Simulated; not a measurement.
# Sn2Hf2Pd2, PBE: a self-consistent calculation at fixed positions

Program: an electronic-structure code (development build), plane waves with its own PAW datasets. The cell is strained, with displaced atoms. It was generated, and needn't be a real material.

## Input

Lengths are in Å, energies in eV and positions fractional. Keys for the starting density, mixing and convergence are left out.

```yaml
crystal:
  lattice:
    - [-3.153816, 6.3142, 3.15812]
    - [3.154363, 0.001576, 3.155516]
    - [3.156329, 3.158552, -0.000391]
  atoms:
    - { symbol: Sn, position: [0.259788, 0.758725, 0.516387] }
    - { symbol: Sn, position: [0.748147, 0.258452, 0.507748] }
    - { symbol: Hf, position: [0.993336, 0.986561, 0.017847] }
    - { symbol: Hf, position: [0.506562, 0.522853, 0.979376] }
    - { symbol: Pd, position: [0.12426, 0.384513, 0.250319] }
    - { symbol: Pd, position: [0.622718, 0.870673, 0.260068] }
kpoints:
  mp_grid: { grid: [3, 5, 5], shift: [0.5, 0.0, 0.5] }
magnetization:
  spin_polarized: false
scf:
  occupations: { method: fermi_dirac }
  lower_state_search: "off"
hamiltonian:
  pseudopotentials: { kind: paw }
  xc: pbe
basis:
  ecutwfc: 420
```

## Result

- Free energy: -57440.8336 eV per cell, -9573.4723 eV per atom (its zero depends on the PAW datasets)
- Energy extrapolated to zero smearing: -57440.8293 eV per cell
- Valence electrons: 116
- k-points at the start of the run: 38
- Spin: not polarised

Electrons near each atom are the smooth valence density's integral over a sphere (radii in Å: Sn 1.40, Hf 1.40, Pd 1.40). The spheres may overlap, only waves up to 11 Å⁻¹ are summed, and the values aren't ionic charges.

| Atom | Electrons |
|---|---|
| Sn 1 | 12.45 |
| Sn 2 | 12.48 |
| Hf 3 | 23.91 |
| Hf 4 | 23.96 |
| Pd 5 | 17.60 |
| Pd 6 | 17.71 |

Long-wave Fourier components of the smooth valence density, as the integral over the cell of the density times exp(-iG·r), in electrons:

| h k l | d, Å | Re | Im |
|---|---|---|---|
| 1 0 0 | 7.290 | -1.03 | 1.88 |
| 1 0 1 | 3.808 | 1.75 | -3.80 |
| 0 1 1 | 3.806 | -0.30 | 0.04 |
| 0 1 0 | 3.806 | -0.70 | 5.37 |
| 0 0 1 | 3.646 | 18.7 | -24.8 |
| 1 1 1 | 3.645 | 21.1 | 28.7 |
| 2 0 0 | 3.645 | 20.2 | -25.6 |
| 1 -1 0 | 3.643 | 19.0 | 27.2 |
| 2 0 1 | 3.157 | 28.4 | -1.45 |
| 1 1 0 | 3.156 | 28.1 | -2.21 |
| 1 -1 -1 | 3.155 | 28.5 | 1.12 |
| 2 1 1 | 2.897 | 1.96 | 1.92 |
| 1 0 -1 | 2.897 | 0.79 | 4.95 |
| 2 -1 0 | 2.895 | 0.55 | -0.54 |

This state isn't known to be the ground state.
